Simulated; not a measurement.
# Sc2B2Se7, PBE: a self-consistent calculation at fixed positions

Program: an electronic-structure code (development build), plane waves with its own PAW datasets. The cell is a known structure type with other elements put in, then strained and with its atoms displaced. It was generated, and needn't be a real material.

## Input

Lengths are in Å, energies in eV and positions fractional. Keys for the starting density, mixing and convergence are left out.

```yaml
crystal:
  lattice:
    - [4.103126, 5.247564, -0.010791]
    - [4.061307, -5.215591, 0.061526]
    - [1.304386, 0.044155, -5.68942]
  atoms:
    - { symbol: Sc, position: [0.303312, 0.700706, 0.523112] }
    - { symbol: Sc, position: [0.716521, 0.29737, 0.524855] }
    - { symbol: B, position: [0.237454, 0.24584, 0.057282] }
    - { symbol: B, position: [0.793858, 0.816865, 0.913555] }
    - { symbol: Se, position: [0.997317, 0.996016, 0.017514] }
    - { symbol: Se, position: [0.373418, 0.381072, 0.781749] }
    - { symbol: Se, position: [0.575445, 0.602859, 0.234913] }
    - { symbol: Se, position: [0.39813, 0.11088, 0.254409] }
    - { symbol: Se, position: [0.875564, 0.585075, 0.759906] }
    - { symbol: Se, position: [0.618474, 0.890415, 0.706038] }
    - { symbol: Se, position: [0.093184, 0.380462, 0.259582] }
kpoints:
  mp_grid: { grid: [3, 3, 3], shift: [0.5, 0.5, 0.5] }
magnetization:
  spin_polarized: false
scf:
  occupations: { method: fermi_dirac }
  lower_state_search: "off"
hamiltonian:
  pseudopotentials: { kind: paw }
  xc: pbe
basis:
  ecutwfc: 420
```

## Result

- Free energy: -42870.0647 eV per cell, -3897.2786 eV per atom (its zero depends on the PAW datasets)
- Energy extrapolated to zero smearing: -42869.9553 eV per cell
- Valence electrons: 140
- k-points at the start of the run: 14
- Spin: not polarised

Electrons near each atom are the smooth valence density's integral over a sphere (radii in Å: Sc 1.40, B 1.15, Se 1.40). The spheres may overlap, only waves up to 11 Å⁻¹ are summed, and the values aren't ionic charges.

| Atom | Electrons |
|---|---|
| Sc 1 | 9.54 |
| Sc 2 | 9.51 |
| B 3 | 3.69 |
| B 4 | 3.31 |
| Se 5 | 15.41 |
| Se 6 | 15.48 |
| Se 7 | 15.01 |
| Se 8 | 15.17 |
| Se 9 | 15.20 |
| Se 10 | 15.32 |
| Se 11 | 15.30 |

Long-wave Fourier components of the smooth valence density, as its integral over the cell times exp(-iG·r), in electrons:

| h k l | d, Å | Re | Im |
|---|---|---|---|
| 1 0 0 | 6.354 | -12.6 | 0.14 |
| 0 1 0 | 6.325 | -13.0 | -3.58 |
| 0 0 1 | 5.697 | 0.38 | 0.75 |
| 1 -1 0 | 5.231 | 19.4 | 4.67 |
| 1 0 1 | 4.686 | -1.63 | -2.46 |
| 0 1 1 | 4.628 | -4.49 | -5.00 |
| 1 1 0 | 3.985 | -19.6 | -1.79 |
| 0 1 -1 | 3.925 | 28.0 | 0.73 |
| 1 0 -1 | 3.904 | 35.5 | -2.93 |
| 1 -1 1 | 3.880 | 33.5 | -6.86 |
| 1 -1 -1 | 3.827 | 30.2 | -2.90 |
| 1 1 1 | 3.660 | -22.9 | -0.32 |
| 2 -1 0 | 3.200 | 1.95 | -4.50 |
| 1 -2 0 | 3.189 | 8.10 | -1.29 |

This state isn't known to be the ground state.
